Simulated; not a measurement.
# Se2N2O2S, r2SCAN: a self-consistent calculation at fixed positions

Program: an electronic-structure code (development build), plane waves with its own PAW datasets. The cell is a crystal's, with a point defect. It was generated, and needn't be a real material.

## Input

Lengths are in Å, energies in eV and positions fractional. Keys for the starting density, mixing and convergence are left out.

```yaml
crystal:
  lattice:
    - [3.908104, -0.00471, 0.032852]
    - [-0.00471, 3.8095, 0.041373]
    - [0.054525, 0.068668, 6.430107]
  atoms:
    - { symbol: Se, position: [0.033156, 0.466646, 0.203179] }
    - { symbol: Se, position: [0.506893, 0.051118, 0.787742] }
    - { symbol: "N", position: [0.058895, 0.485436, 0.62619] }
    - { symbol: "N", position: [0.499458, 0.967864, 0.325986] }
    - { symbol: O, position: [0.979138, 0.023221, 0.010772] }
    - { symbol: O, position: [0.518187, 0.499879, 0.03376] }
    - { symbol: S, position: [0.943336, 0.079736, 0.482016] }
kpoints:
  mp_grid: { grid: [5, 5, 3], shift: [0.0, 0.0, 0.0] }
magnetization:
  spin_polarized: false
scf:
  occupations: { method: fermi_dirac, width: 0.0935 }
  lower_state_search: "off"
hamiltonian:
  pseudopotentials: { kind: paw }
  xc: r2scan
basis:
  ecutwfc: 500
```

## Result

- Free energy: -13752.2819 eV per cell, -1964.6117 eV per atom (its zero depends on the PAW datasets)
- Energy extrapolated to zero smearing: -13752.2259 eV per cell
- Valence electrons: 60
- k-points at the start of the run: 38
- Spin: not polarised

Electrons near each atom are the smooth valence density's integral over a sphere (radii in Å: Se 1.40, N 1.02, O 0.95, S 1.32). The spheres may overlap, only waves up to 11 Å⁻¹ are summed, and the values aren't ionic charges.

| Atom | Electrons |
|---|---|
| Se 1 | 14.69 |
| Se 2 | 14.43 |
| N 3 | 4.47 |
| N 4 | 4.37 |
| O 5 | 5.43 |
| O 6 | 5.40 |
| S 7 | 5.44 |

Long-wave Fourier components of the smooth valence density, as its integral over the cell times exp(-iG·r), in electrons:

| h k l | d, Å | Re | Im |
|---|---|---|---|
| 0 0 1 | 6.428 | 8.49 | -2.66 |
| 1 0 0 | 3.908 | 2.64 | -1.00 |
| 0 1 0 | 3.809 | 2.50 | -8.23 |
| 1 0 1 | 3.365 | -4.30 | -15.3 |
| 1 0 -1 | 3.314 | -1.14 | 16.2 |
| 0 1 1 | 3.308 | -0.28 | 14.8 |
| 0 1 -1 | 3.246 | -3.97 | -16.5 |
| 0 0 2 | 3.214 | -9.90 | -3.56 |
| 1 -1 0 | 2.731 | -15.1 | 5.44 |
| 1 1 0 | 2.724 | -15.0 | 2.95 |
| 1 1 1 | 2.533 | -0.30 | -0.05 |
| 1 -1 -1 | 2.517 | -1.29 | -0.14 |
| 1 -1 1 | 2.510 | 10.5 | -2.41 |
| 1 0 2 | 2.503 | 1.99 | -10.0 |

This state isn't known to be the ground state.
